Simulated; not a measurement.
# HoNiSb, PBE: a self-consistent calculation at fixed positions

Program: an electronic-structure code (development build), plane waves with its own PAW datasets. The cell matches entry 1537832 of the Crystallography Open Database, at 1.027 times its volume per atom.

## Input

Lengths are in Å, energies in eV and positions fractional. Keys for the starting density, mixing and convergence are left out.

```yaml
crystal:
  lattice:
    - [0.0, 3.173464, 3.173464]
    - [3.173464, 0.0, 3.173464]
    - [3.173464, 3.173464, 0.0]
  atoms:
    - { symbol: Ho, position: [0.5, 0.5, 0.5] }
    - { symbol: Ni, position: [0.25, 0.25, 0.25] }
    - { symbol: Sb, position: [0.0, 0.0, 0.0] }
kpoints:
  mp_grid: { grid: [5, 5, 5], shift: [0.0, 0.0, 0.0] }
magnetization:
  spin_polarized: false
scf:
  occupations: { method: fermi_dirac }
  lower_state_search: "off"
hamiltonian:
  pseudopotentials: { kind: paw }
  xc: pbe
basis:
  ecutwfc: 420
```

## Result

- Free energy: -23643.3979 eV per cell, -7881.1326 eV per atom (its zero depends on the PAW datasets)
- Energy extrapolated to zero smearing: -23643.0334 eV per cell
- Valence electrons: 54
- k-points at the start of the run: 10
- Spin: not polarised

Electrons near each atom are the smooth valence density's integral over a sphere (radii in Å: Ho 1.40, Ni 1.38, Sb 1.40). The spheres may overlap, only waves up to 11 Å⁻¹ are summed, and the values aren't ionic charges.

| Atom | Electrons |
|---|---|
| Ho 1 | 19.08 |
| Ni 2 | 17.75 |
| Sb 3 | 13.26 |

Long-wave Fourier components of the smooth valence density, as its integral over the cell times exp(-iG·r), in electrons:

| h k l | d, Å | Re | Im |
|---|---|---|---|
| 0 0 1 | 3.664 | -4.99 | -14.9 |
| 0 1 0 | 3.664 | -4.99 | -14.9 |
| 1 0 0 | 3.664 | -4.99 | -14.9 |
| 1 1 1 | 3.664 | -4.99 | 14.9 |
| 0 1 1 | 3.174 | 9.37 | 0.00 |
| 1 0 1 | 3.174 | 9.37 | 0.00 |
| 1 1 0 | 3.174 | 9.37 | 0.00 |
| 0 1 -1 | 2.244 | 28.8 | 0.00 |
| 1 0 -1 | 2.244 | 28.8 | 0.00 |
| 1 1 2 | 2.244 | 28.8 | 0.00 |
| 1 2 1 | 2.244 | 28.8 | 0.00 |
| 1 -1 0 | 2.244 | 28.8 | 0.00 |
| 2 1 1 | 2.244 | 28.8 | 0.00 |
| 1 1 -1 | 1.914 | -3.39 | -10.0 |

This state isn't known to be the ground state.
